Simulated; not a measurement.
# Zr2Si2O8, a composed functional: a self-consistent calculation at fixed positions

Program: an electronic-structure code (development build), plane waves with its own PAW datasets. The cell matches entry 1011263 of the Crystallography Open Database, at 0.993 times its volume per atom.

## Input

Lengths are in Å, energies in eV and positions fractional. Keys for the starting density, mixing and convergence are left out.

```yaml
crystal:
  lattice:
    - [-3.29213087, 3.29213087, 2.93298932]
    - [3.29213087, -3.29213087, 2.93298932]
    - [3.29213087, 3.29213087, -2.93298932]
  atoms:
    - { symbol: Zr, position: [0.0, 0.0, 0.0] }
    - { symbol: Zr, position: [0.75, 0.25, 0.5] }
    - { symbol: Si, position: [0.5, 0.5, 0.0] }
    - { symbol: Si, position: [0.25, 0.75, 0.5] }
    - { symbol: O, position: [0.54, 0.34, 0.2] }
    - { symbol: O, position: [0.09, 0.39, 0.3] }
    - { symbol: O, position: [0.14, 0.34, 0.8] }
    - { symbol: O, position: [0.09, 0.79, 0.7] }
    - { symbol: O, position: [0.21, 0.91, 0.3] }
    - { symbol: O, position: [0.66, 0.46, 0.8] }
    - { symbol: O, position: [0.61, 0.91, 0.7] }
    - { symbol: O, position: [0.66, 0.86, 0.2] }
kpoints:
  mp_grid: { grid: [4, 4, 4], shift: [0.5, 0.5, 0.5] }
magnetization:
  spin_polarized: false
scf:
  occupations: { method: fermi_dirac, width: 0.0593 }
  lower_state_search: "off"
hamiltonian:
  pseudopotentials: { kind: paw }
  xc: { exchange: r2scan, correlation: pbesol }
basis:
  ecutwfc: 500
```

## Result

- Free energy: -14266.2293 eV per cell, -1188.8524 eV per atom (its zero depends on the PAW datasets)
- Energy extrapolated to zero smearing: -14266.2293 eV per cell
- Valence electrons: 80
- k-points at the start of the run: 11
- Spin: not polarised

Electrons near each atom are the smooth valence density's integral over a sphere (radii in Å: Zr 1.40, Si 1.40, O 0.95). The spheres may overlap, only waves up to 11 Å⁻¹ are summed, and the values aren't ionic charges.

| Atom | Electrons |
|---|---|
| Zr 1 | 10.24 |
| Zr 2 | 10.24 |
| Si 3 | 7.49 |
| Si 4 | 7.49 |
| O 5 | 5.96 |
| O 6 | 5.96 |
| O 7 | 5.96 |
| O 8 | 5.96 |
| O 9 | 5.96 |
| O 10 | 5.96 |
| O 11 | 5.96 |
| O 12 | 5.96 |

Long-wave Fourier components of the smooth valence density, as its integral over the cell times exp(-iG·r), in electrons:

| h k l | d, Å | Re | Im |
|---|---|---|---|
| 1 0 0 | 4.380 | 4.84 | 4.84 |
| 1 0 -1 | 4.380 | 4.84 | -4.84 |
| 0 1 0 | 4.380 | 4.84 | -4.84 |
| 0 1 -1 | 4.380 | 4.84 | 4.84 |
| 1 -1 1 | 3.292 | 18.5 | 0.00 |
| 1 -1 -1 | 3.292 | 18.5 | 0.00 |
| 0 1 -2 | 2.632 | -1.27 | 1.27 |
| 1 0 1 | 2.632 | -1.27 | 1.27 |
| 1 0 -2 | 2.632 | -1.27 | -1.27 |
| 2 -1 0 | 2.632 | -1.27 | 1.27 |
| 2 -1 -1 | 2.632 | -1.27 | -1.27 |
| 0 1 1 | 2.632 | -1.27 | -1.27 |
| 1 -2 0 | 2.632 | -1.27 | 1.27 |
| 1 -2 1 | 2.632 | -1.27 | -1.27 |

This state isn't known to be the ground state.
